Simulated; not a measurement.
# Ru2SmSi2, a composed functional: a self-consistent calculation at fixed positions

Program: an electronic-structure code (development build), plane waves with its own PAW datasets. The cell is a known structure type with other elements put in, at an estimated volume. It was generated, and needn't be a real material.

## Input

Lengths are in Å, energies in eV and positions fractional. Keys for the starting density, mixing and convergence are left out.

```yaml
crystal:
  lattice:
    - [0.0, 4.11593, 0.0]
    - [4.11593, 0.0, 0.0]
    - [2.057965, 2.057965, -4.87392]
  atoms:
    - { symbol: Ru, position: [0.75, 0.25, 0.5] }
    - { symbol: Ru, position: [0.25, 0.75, 0.5] }
    - { symbol: Sm, position: [0.0, 0.0, 0.0] }
    - { symbol: Si, position: [0.38, 0.38, 0.24] }
    - { symbol: Si, position: [0.62, 0.62, 0.76] }
kpoints:
  mp_grid: { grid: [5, 5, 4], shift: [0.5, 0.5, 0.5] }
magnetization:
  spin_polarized: false
scf:
  occupations: { method: fermi_dirac }
  lower_state_search: "off"
hamiltonian:
  pseudopotentials: { kind: paw }
  xc:
    exchange: { pbe: { weight: 1.0, kappa: 0.841, mu: 0.2338 } }
    correlation: lda
basis:
  ecutwfc: 420
```

## Result

- Free energy: -21513.7651 eV per cell, -4302.7530 eV per atom (its zero depends on the PAW datasets)
- Energy extrapolated to zero smearing: -21513.5317 eV per cell
- Valence electrons: 56
- k-points at the start of the run: 30
- Spin: not polarised

Electrons near each atom are the smooth valence density's integral over a sphere (radii in Å: Ru 1.40, Sm 1.40, Si 1.40). The spheres may overlap, only waves up to 11 Å⁻¹ are summed, and the values aren't ionic charges.

| Atom | Electrons |
|---|---|
| Ru 1 | 15.45 |
| Ru 2 | 15.45 |
| Sm 3 | 13.77 |
| Si 4 | 4.01 |
| Si 5 | 4.01 |

Long-wave Fourier components of the smooth valence density, as its integral over the cell times exp(-iG·r), in electrons:

| h k l | d, Å | Re | Im |
|---|---|---|---|
| 0 0 1 | 4.874 | -13.7 | 0.00 |
| 0 1 0 | 3.792 | 7.86 | 0.00 |
| 0 1 1 | 3.792 | 7.86 | 0.00 |
| 1 0 0 | 3.792 | 7.86 | 0.00 |
| 1 0 1 | 3.792 | 7.86 | 0.00 |
| 1 1 1 | 2.910 | -8.41 | 0.00 |
| 1 -1 0 | 2.910 | -8.41 | 0.00 |
| 0 1 2 | 2.550 | 8.10 | 0.00 |
| 0 1 -1 | 2.550 | 8.10 | 0.00 |
| 1 0 2 | 2.550 | 8.10 | 0.00 |
| 1 0 -1 | 2.550 | 8.10 | 0.00 |
| 1 1 0 | 2.499 | 23.1 | 0.00 |
| 1 1 2 | 2.499 | 23.1 | 0.00 |
| 1 -1 1 | 2.499 | 23.1 | 0.00 |

This state isn't known to be the ground state.
